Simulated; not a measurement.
# SmRh3B4Cr, a composed functional: a self-consistent calculation at fixed positions

Program: an electronic-structure code (development build), plane waves with its own PAW datasets. The cell is a stack of two films. It was generated, and needn't be a real material.

## Input

Lengths are in Å, energies in eV and positions fractional. Keys for the starting density, mixing and convergence are left out.

```yaml
crystal:
  lattice:
    - [3.112726, -0.02997, 0.013582]
    - [0.051302, -5.240365, -0.039446]
    - [0.030704, 0.052092, 7.145369]
  atoms:
    - { symbol: Sm, position: [0.916255, 0.286237, 0.568199] }
    - { symbol: Rh, position: [0.408626, 0.760356, 0.581358] }
    - { symbol: Rh, position: [0.430084, 0.009922, 0.236327] }
    - { symbol: Rh, position: [0.397671, 0.497804, 0.223556] }
    - { symbol: B, position: [0.900286, 0.755322, 0.336697] }
    - { symbol: B, position: [0.934851, 0.250133, 0.112261] }
    - { symbol: B, position: [0.131925, 0.43949, 0.87535] }
    - { symbol: B, position: [0.166391, 0.142784, 0.884799] }
    - { symbol: Cr, position: [0.630631, 0.763955, 0.890903] }
kpoints:
  mp_grid: { grid: [6, 4, 3], shift: [0.0, 0.5, 0.5] }
magnetization:
  spin_polarized: false
scf:
  occupations: { method: fermi_dirac, width: 0.0709 }
  lower_state_search: "off"
hamiltonian:
  pseudopotentials: { kind: paw }
  xc: { exchange: rpw86, correlation: lda }
basis:
  ecutwfc: 420
```

## Result

- Free energy: -31938.8869 eV per cell, -3548.7652 eV per atom (its zero depends on the PAW datasets)
- Energy extrapolated to zero smearing: -31938.7897 eV per cell
- Valence electrons: 93
- k-points at the start of the run: 36
- Spin: not polarised

Electrons near each atom are the smooth valence density's integral over a sphere (radii in Å: Sm 1.40, Rh 1.40, B 1.15, Cr 1.40). The spheres may overlap, only waves up to 11 Å⁻¹ are summed, and the values aren't ionic charges.

| Atom | Electrons |
|---|---|
| Sm 1 | 13.93 |
| Rh 2 | 16.39 |
| Rh 3 | 16.64 |
| Rh 4 | 16.64 |
| B 5 | 2.98 |
| B 6 | 3.04 |
| B 7 | 3.09 |
| B 8 | 3.04 |
| Cr 9 | 13.35 |

Long-wave Fourier components of the smooth valence density, as its integral over the cell times exp(-iG·r), in electrons:

| h k l | d, Å | Re | Im |
|---|---|---|---|
| 0 0 1 | 7.145 | -7.97 | -9.53 |
| 0 1 0 | 5.239 | -1.56 | 10.3 |
| 0 1 -1 | 4.255 | 8.86 | 3.38 |
| 0 1 1 | 4.195 | -7.15 | 1.94 |
| 0 0 2 | 3.572 | -8.93 | -10.4 |
| 1 0 0 | 3.112 | -22.5 | -6.81 |
| 0 1 -2 | 2.972 | 6.34 | -1.13 |
| 0 1 2 | 2.931 | -8.35 | 4.65 |
| 1 0 1 | 2.863 | -15.6 | 14.9 |
| 1 0 -1 | 2.844 | 6.75 | -8.39 |
| 1 1 0 | 2.699 | -2.91 | -19.7 |
| 1 -1 0 | 2.653 | -4.87 | 21.8 |
| 0 2 0 | 2.620 | -7.15 | 4.83 |
| 1 1 1 | 2.525 | 1.98 | 7.81 |

This state isn't known to be the ground state.
